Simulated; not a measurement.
# BiKS2, r2SCAN: a self-consistent calculation at fixed positions

Program: an electronic-structure code (development build), plane waves with its own PAW datasets. The cell is strained, with displaced atoms. It was generated, and needn't be a real material.

## Input

Lengths are in Å, energies in eV and positions fractional. Keys for the starting density, mixing and convergence are left out.

```yaml
crystal:
  lattice:
    - [2.22058, 3.828563, -0.039651]
    - [-1.823779, 3.59947, -0.004323]
    - [-0.195272, -2.52129, 7.309786]
  atoms:
    - { symbol: Bi, position: [0.14738, 0.957546, 0.026069] }
    - { symbol: K, position: [0.620384, 0.299872, 0.51042] }
    - { symbol: S, position: [0.713203, 0.711525, 0.194123] }
    - { symbol: S, position: [0.256407, 0.260895, 0.833557] }
kpoints:
  mp_grid: { grid: [5, 5, 3], shift: [0.0, 0.5, 0.5] }
magnetization:
  spin_polarized: false
scf:
  occupations: { method: methfessel_paxton, width: 0.1195 }
  lower_state_search: "off"
hamiltonian:
  pseudopotentials: { kind: paw }
  xc: r2scan
basis:
  ecutwfc: 500
```

## Result

- Free energy: -15767.1329 eV per cell, -3941.7832 eV per atom (its zero depends on the PAW datasets)
- Energy extrapolated to zero smearing: -15767.1329 eV per cell
- Valence electrons: 36
- k-points at the start of the run: 38
- Spin: not polarised

Electrons near each atom are the smooth valence density's integral over a sphere (radii in Å: Bi 1.40, K 1.40, S 1.32). The spheres may overlap, only waves up to 11 Å⁻¹ are summed, and the values aren't ionic charges.

| Atom | Electrons |
|---|---|
| Bi 1 | 13.00 |
| K 2 | 7.85 |
| S 3 | 5.60 |
| S 4 | 5.42 |

Long-wave Fourier components of the smooth valence density, as the integral over the cell of the density times exp(-iG·r), in electrons:

| h k l | d, Å | Re | Im |
|---|---|---|---|
| 0 0 1 | 7.294 | 9.63 | -1.99 |
| 1 1 -1 | 3.651 | 2.28 | -7.77 |
| 0 0 2 | 3.647 | 10.1 | -2.99 |
| 1 0 0 | 3.646 | 0.41 | -3.34 |
| 1 0 -1 | 3.536 | 4.66 | -11.2 |
| 1 1 0 | 3.491 | 5.80 | -3.97 |
| 0 1 0 | 3.348 | 5.78 | -3.08 |
| 0 1 -1 | 3.224 | 3.29 | 7.76 |
| 1 1 -2 | 3.078 | 16.3 | 2.21 |
| 1 0 1 | 3.042 | 11.9 | -10.6 |
| 0 1 1 | 2.889 | 13.6 | 5.27 |
| 1 0 -2 | 2.859 | -0.80 | -2.28 |
| 1 1 1 | 2.809 | -2.36 | -7.68 |
| 0 1 -2 | 2.665 | 2.21 | -1.31 |

This state isn't known to be the ground state.
